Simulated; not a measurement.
# Cs2Gd2Hg2Se6, PBE: a self-consistent calculation at fixed positions

Program: an electronic-structure code (development build), plane waves with its own PAW datasets. The cell is strained, with displaced atoms. It was generated, and needn't be a real material.

## Input

Lengths are in Å, energies in eV and positions fractional. Keys for the starting density, mixing and convergence are left out.

```yaml
crystal:
  lattice:
    - [4.307617, 0.032033, 0.041461]
    - [2.094343, -7.984816, 0.038705]
    - [-0.107756, 0.025165, -10.999385]
  atoms:
    - { symbol: Cs, position: [0.771339, 0.520241, 0.73938] }
    - { symbol: Cs, position: [0.291098, 0.49496, 0.263002] }
    - { symbol: Gd, position: [0.964305, 0.020976, 0.990345], spin: 7.0 }
    - { symbol: Gd, position: [0.988348, 0.96533, 0.484903], spin: -7.0 }
    - { symbol: Hg, position: [0.467337, 0.118711, 0.73681] }
    - { symbol: Hg, position: [0.552656, 0.923703, 0.26337] }
    - { symbol: Se, position: [0.333255, 0.251889, 0.950444] }
    - { symbol: Se, position: [0.627486, 0.750606, 0.47816] }
    - { symbol: Se, position: [0.630238, 0.757433, 0.054062] }
    - { symbol: Se, position: [0.387856, 0.2895, 0.557173] }
    - { symbol: Se, position: [0.144439, 0.880058, 0.732526] }
    - { symbol: Se, position: [0.934346, 0.111614, 0.259451] }
kpoints:
  mp_grid: { grid: [4, 3, 2], shift: [0.5, 0.5, 0.0] }
magnetization:
  spin_polarized: true
scf:
  occupations: { method: fermi_dirac, width: 0.1216 }
hamiltonian:
  pseudopotentials: { kind: paw }
  xc: pbe
basis:
  ecutwfc: 420
```

## Result

- Free energy: -90460.6987 eV per cell, -7538.3916 eV per atom (its zero depends on the PAW datasets)
- Energy extrapolated to zero smearing: -90460.6807 eV per cell
- Valence electrons: 190
- k-points at the start of the run: 12
- Spin: collinear
- Total spin moment of the cell: about 0.0 μB

Electrons near each atom are the smooth valence density's integral over a sphere (radii in Å: Cs 1.40, Gd 1.40, Hg 1.40, Se 1.40). The spheres may overlap, only waves up to 11 Å⁻¹ are summed, and the values aren't ionic charges. The spin moments are the program's own, from other spheres that don't overlap.

| Atom | Electrons | Spin moment, μB |
|---|---|---|
| Cs 1 | 6.70 | 0.00 |
| Cs 2 | 6.68 | 0.00 |
| Gd 3 | 15.58 | 6.87 |
| Gd 4 | 15.74 | -6.84 |
| Hg 5 | 18.71 | 0.00 |
| Hg 6 | 18.69 | 0.00 |
| Se 7 | 15.08 | -0.01 |
| Se 8 | 15.10 | 0.01 |
| Se 9 | 14.98 | 0.00 |
| Se 10 | 15.06 | 0.00 |
| Se 11 | 15.03 | 0.00 |
| Se 12 | 15.15 | 0.00 |

Long-wave Fourier components of the smooth valence density, as its integral over the cell times exp(-iG·r), in electrons:

| h k l | d, Å | Re | Im |
|---|---|---|---|
| 0 0 1 | 10.998 | -7.48 | 2.37 |
| 0 1 0 | 8.000 | 66.5 | -0.89 |
| 0 1 -1 | 6.484 | -15.8 | -1.58 |
| 0 1 1 | 6.455 | 17.4 | -12.1 |
| 0 0 2 | 5.499 | 2.15 | -2.82 |
| 0 1 -2 | 4.542 | -14.3 | 1.02 |
| 0 1 2 | 4.522 | -6.61 | 11.4 |
| 1 0 0 | 4.174 | -19.0 | -0.02 |
| 1 1 0 | 4.143 | -14.1 | 5.79 |
| 0 2 0 | 4.000 | -3.76 | 6.41 |
| 1 0 -1 | 3.926 | -20.2 | 3.65 |
| 1 1 -1 | 3.903 | 7.79 | -4.95 |
| 1 0 1 | 3.880 | 28.5 | -4.73 |
| 1 1 1 | 3.852 | -16.8 | -7.09 |

This state isn't known to be the ground state.
